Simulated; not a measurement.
# VO4, a composed functional: a self-consistent calculation at fixed positions

Program: an electronic-structure code (development build), plane waves with its own PAW datasets. The system is an isolated atom, molecule or cluster in a periodic box.

## Input

Lengths are in Å, energies in eV and positions fractional. Keys for the starting density, mixing and convergence are left out.

```yaml
crystal:
  lattice:
    - [12.969221, 0.0, 0.0]
    - [0.0, 13.073276, 0.0]
    - [0.0, 0.0, 13.352932]
  atoms:
    - { symbol: V, position: [0.461120234, 0.48396511, 0.500255074], spin: 2 }
    - { symbol: O, position: [0.608591331, 0.505330578, 0.483078403] }
    - { symbol: O, position: [0.420646534, 0.38829329, 0.380161102] }
    - { symbol: O, position: [0.391408669, 0.61170671, 0.496634449] }
    - { symbol: O, position: [0.425036724, 0.411781502, 0.619838898] }
kpoints:
  mp_grid: { grid: [1, 1, 1], shift: [0.0, 0.0, 0.0] }
magnetization:
  spin_polarized: true
scf:
  occupations: { method: gaussian, width: 0.108 }
hamiltonian:
  pseudopotentials: { kind: paw }
  xc:
    exchange: { pbe: { weight: 1.0, kappa: 0.726, mu: 0.1348 } }
    correlation: lda
total_charge: 1
basis:
  ecutwfc: 420
```

## Result

- Free energy: -5163.2417 eV per cell, -1032.6483 eV per atom (its zero depends on the PAW datasets)
- Energy extrapolated to zero smearing: -5163.2293 eV per cell
- Valence electrons: 36
- k-points at the start of the run: 1
- Spin: collinear
- Total spin moment of the cell: about -4.0 μB

Electrons near each atom are the smooth valence density's integral over a sphere (radii in Å: V 1.40, O 0.95). The spheres may overlap, only waves up to 11 Å⁻¹ are summed, and the values aren't ionic charges. The spin moments are the program's own, from other spheres that don't overlap.

| Atom | Electrons | Spin moment, μB |
|---|---|---|
| V 1 | 12.40 | 0.77 |
| O 2 | 5.19 | -1.07 |
| O 3 | 5.10 | -1.37 |
| O 4 | 5.22 | -0.91 |
| O 5 | 5.21 | -0.96 |

Long-wave Fourier components of the smooth valence density, as its integral over the cell times exp(-iG·r), in electrons:

| h k l | d, Å | Re | Im |
|---|---|---|---|
| 0 0 1 | 13.353 | -32.1 | -0.67 |
| 0 1 0 | 13.073 | -31.6 | -4.02 |
| 1 0 0 | 12.969 | -30.9 | -8.32 |
| 0 1 1 | 9.341 | 28.1 | 2.42 |
| 0 1 -1 | 9.341 | 28.7 | 1.83 |
| 1 0 1 | 9.303 | 27.8 | 7.18 |
| 1 0 -1 | 9.303 | 27.3 | 6.30 |
| 1 1 0 | 9.207 | 26.0 | 10.2 |
| 1 -1 0 | 9.207 | 28.4 | 2.23 |
| 1 1 1 | 7.580 | -24.3 | -7.27 |
| 1 1 -1 | 7.580 | -24.0 | -7.43 |
| 1 -1 1 | 7.580 | -25.5 | -3.00 |
| 1 -1 -1 | 7.580 | -24.1 | -2.30 |
| 0 0 2 | 6.676 | 22.8 | 1.28 |

This state isn't known to be the ground state.
